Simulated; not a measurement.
# Ir3V, r2SCAN0: a self-consistent calculation at fixed positions

Program: an electronic-structure code (development build), plane waves with its own PAW datasets. The cell is a known structure type with other elements put in, at an estimated volume. It was generated, and needn't be a real material.

## Input

Lengths are in Å, energies in eV and positions fractional. Keys for the starting density, mixing and convergence are left out.

```yaml
crystal:
  lattice:
    - [0.0, 3.839523, 0.0]
    - [3.839523, 0.0, 0.0]
    - [1.919762, 1.919762, -3.915446]
  atoms:
    - { symbol: Ir, position: [0.75, 0.25, 0.5] }
    - { symbol: Ir, position: [0.25, 0.75, 0.5] }
    - { symbol: Ir, position: [0.5, 0.5, 0.0] }
    - { symbol: V, position: [0.0, 0.0, 0.0] }
kpoints:
  mp_grid: { grid: [3, 3, 3], shift: [0, 0, 0] }
magnetization:
  spin_polarized: false
scf:
  occupations: { method: fermi_dirac }
hamiltonian:
  pseudopotentials: { kind: paw }
  xc: r2scan0
basis:
  ecutwfc: 500
```

## Result

The hybrid ran on the mesh above. Its free energy and density were then corrected to a 5×5×5 mesh, by adding the change that an r2SCAN run showed between the two meshes.

- Free energy: -38750.8599 eV per cell, -9687.7150 eV per atom (its zero depends on the PAW datasets)
- Valence electrons: 64
- k-points at the start of the run: 6
- Spin: not polarised

Electrons near each atom are the smooth valence density's integral over a sphere (radii in Å: Ir 1.40, V 1.40). The spheres may overlap, only waves up to 11 Å⁻¹ are summed, and the values aren't ionic charges.

| Atom | Electrons |
|---|---|
| Ir 1 | 16.16 |
| Ir 2 | 16.16 |
| Ir 3 | 16.12 |
| V 4 | 12.29 |

Long-wave Fourier components of the smooth valence density, as its integral over the cell times exp(-iG·r), in electrons:

| h k l | d, Å | Re | Im |
|---|---|---|---|
| 0 0 1 | 3.915 | -2.57 | 0.00 |
| 0 1 1 | 3.447 | -2.15 | 0.00 |
| 1 0 1 | 3.447 | -2.15 | 0.00 |
| 0 1 0 | 3.447 | -2.15 | 0.00 |
| 1 0 0 | 3.447 | -2.15 | 0.00 |
| 1 1 1 | 2.715 | -1.32 | 0.00 |
| 1 -1 0 | 2.715 | -1.32 | 0.00 |
| 1 -1 1 | 2.231 | 26.6 | 0.00 |
| 1 -1 -1 | 2.231 | 26.6 | 0.00 |
| 1 1 0 | 2.231 | 26.6 | 0.00 |
| 1 1 2 | 2.231 | 26.6 | 0.00 |
| 0 1 2 | 2.159 | -0.41 | 0.00 |
| 0 1 -1 | 2.159 | -0.41 | 0.00 |
| 1 0 2 | 2.159 | -0.41 | 0.00 |

This state isn't known to be the ground state.
